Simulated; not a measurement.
# KAuBi, r2SCAN: a self-consistent calculation at fixed positions

Program: an electronic-structure code (development build), plane waves with its own PAW datasets. The cell is a known structure type with other elements put in, then strained and with its atoms displaced. It was generated, and needn't be a real material.

## Input

Lengths are in Å, energies in eV and positions fractional. Keys for the starting density, mixing and convergence are left out.

```yaml
crystal:
  lattice:
    - [0.011885, 3.564583, 3.623477]
    - [3.588865, 0.089984, 3.545378]
    - [3.672602, 3.570221, 0.006248]
  atoms:
    - { symbol: K, position: [0.022126, 0.952425, 0.025665] }
    - { symbol: Au, position: [0.308946, 0.278781, 0.231214] }
    - { symbol: Bi, position: [0.432277, 0.538355, 0.532739] }
kpoints:
  mp_grid: { grid: [4, 5, 4], shift: [0.5, 0.5, 0.0] }
magnetization:
  spin_polarized: false
scf:
  occupations: { method: fermi_dirac, width: 0.0798 }
  lower_state_search: "off"
hamiltonian:
  pseudopotentials: { kind: paw }
  xc: r2scan
basis:
  ecutwfc: 500
```

## Result

- Free energy: -27117.0379 eV per cell, -9039.0126 eV per atom (its zero depends on the PAW datasets)
- Energy extrapolated to zero smearing: -27117.0144 eV per cell
- Valence electrons: 43
- k-points at the start of the run: 40
- Spin: not polarised

Electrons near each atom are the smooth valence density's integral over a sphere (radii in Å: K 1.40, Au 1.40, Bi 1.40). The spheres may overlap, only waves up to 11 Å⁻¹ are summed, and the values aren't ionic charges.

| Atom | Electrons |
|---|---|
| K 1 | 7.97 |
| Au 2 | 17.84 |
| Bi 3 | 12.81 |

Long-wave Fourier components of the smooth valence density, as its integral over the cell times exp(-iG·r), in electrons:

| h k l | d, Å | Re | Im |
|---|---|---|---|
| 1 1 1 | 4.171 | 2.11 | 13.5 |
| 0 0 1 | 4.159 | -2.20 | -13.5 |
| 1 0 0 | 4.151 | -8.49 | -18.8 |
| 0 1 0 | 4.032 | -6.57 | -9.93 |
| 0 1 1 | 3.623 | 0.74 | -2.43 |
| 1 1 0 | 3.580 | 3.44 | 9.68 |
| 1 0 1 | 3.521 | 1.56 | 3.65 |
| 1 0 -1 | 2.573 | 18.4 | -0.80 |
| 1 1 2 | 2.560 | 20.0 | -5.25 |
| 2 1 1 | 2.541 | 17.0 | -5.22 |
| 1 2 1 | 2.521 | 18.2 | -6.10 |
| 1 -1 0 | 2.491 | 18.2 | 0.30 |
| 0 1 -1 | 2.480 | 19.1 | -1.26 |
| 0 1 2 | 2.201 | -1.07 | 11.2 |

This state isn't known to be the ground state.
